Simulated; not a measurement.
# K2Sb2Mn2, a composed functional: a self-consistent calculation at fixed positions

Program: an electronic-structure code (development build), plane waves with its own PAW datasets. The cell is strained, with displaced atoms. It was generated, and needn't be a real material.

## Input

Lengths are in Å, energies in eV and positions fractional. Keys for the starting density, mixing and convergence are left out.

```yaml
crystal:
  lattice:
    - [4.729854, 0.048887, -0.014084]
    - [0.048887, 4.728543, 0.038604]
    - [-0.024708, 0.067727, 8.365896]
  atoms:
    - { symbol: K, position: [0.990253, 0.481815, 0.651583], spin: 0.0 }
    - { symbol: K, position: [0.485134, 0.018903, 0.342599], spin: 0.0 }
    - { symbol: Sb, position: [0.013883, 0.470023, 0.194306], spin: 0.0 }
    - { symbol: Sb, position: [0.502845, 0.003001, 0.810864], spin: 0.0 }
    - { symbol: Mn, position: [0.013062, 0.995415, 0.998799], spin: 4.5 }
    - { symbol: Mn, position: [0.526683, 0.51574, 0.999199], spin: 4.5 }
kpoints:
  mp_grid: { grid: [4, 4, 2], shift: [0, 0, 0] }
magnetization:
  spin_polarized: true
scf:
  occupations: { method: fermi_dirac }
hamiltonian:
  pseudopotentials: { kind: paw }
  xc:
    exchange: pbe
    correlation: pbe
    exx: { coeff: 0.253, omega: 0.288 }
basis:
  ecutwfc: 420
```

## Result

- Free energy: -23854.1780 eV per cell, -3975.6963 eV per atom (its zero depends on the PAW datasets)
- Energy extrapolated to zero smearing: -23854.1780 eV per cell
- Valence electrons: 78
- k-points at the start of the run: 20
- Spin: collinear
- Total spin moment of the cell: about 0.0 μB

Electrons near each atom are the smooth valence density's integral over a sphere (radii in Å: K 1.40, Sb 1.40, Mn 1.40). The spheres may overlap, only waves up to 11 Å⁻¹ are summed, and the values aren't ionic charges. The spin moments are the program's own, from other spheres that don't overlap.

| Atom | Electrons | Spin moment, μB |
|---|---|---|
| K 1 | 7.84 | 0.00 |
| K 2 | 7.85 | 0.00 |
| Sb 3 | 13.23 | 0.00 |
| Sb 4 | 13.24 | 0.00 |
| Mn 5 | 13.85 | -4.46 |
| Mn 6 | 13.85 | 4.45 |

Long-wave Fourier components of the smooth valence density, as its integral over the cell times exp(-iG·r), in electrons:

| h k l | d, Å | Re | Im |
|---|---|---|---|
| 0 0 1 | 8.365 | 29.1 | -0.16 |
| 1 0 0 | 4.729 | 0.11 | 0.02 |
| 0 1 0 | 4.727 | 0.26 | -2.44 |
| 0 0 2 | 4.183 | 2.59 | 0.68 |
| 0 1 1 | 4.145 | -1.18 | 12.0 |
| 1 0 -1 | 4.128 | 1.49 | 11.3 |
| 1 0 1 | 4.106 | -2.33 | -9.54 |
| 0 1 -1 | 4.087 | 2.46 | -8.76 |
| 1 1 0 | 3.378 | -9.08 | -4.95 |
| 1 -1 0 | 3.309 | -8.14 | -0.18 |
| 0 1 2 | 3.158 | -1.05 | 25.3 |
| 1 0 -2 | 3.143 | -0.03 | 23.5 |
| 1 1 1 | 3.141 | 19.8 | -2.72 |
| 1 1 -1 | 3.125 | 20.4 | -3.45 |

This state isn't known to be the ground state.
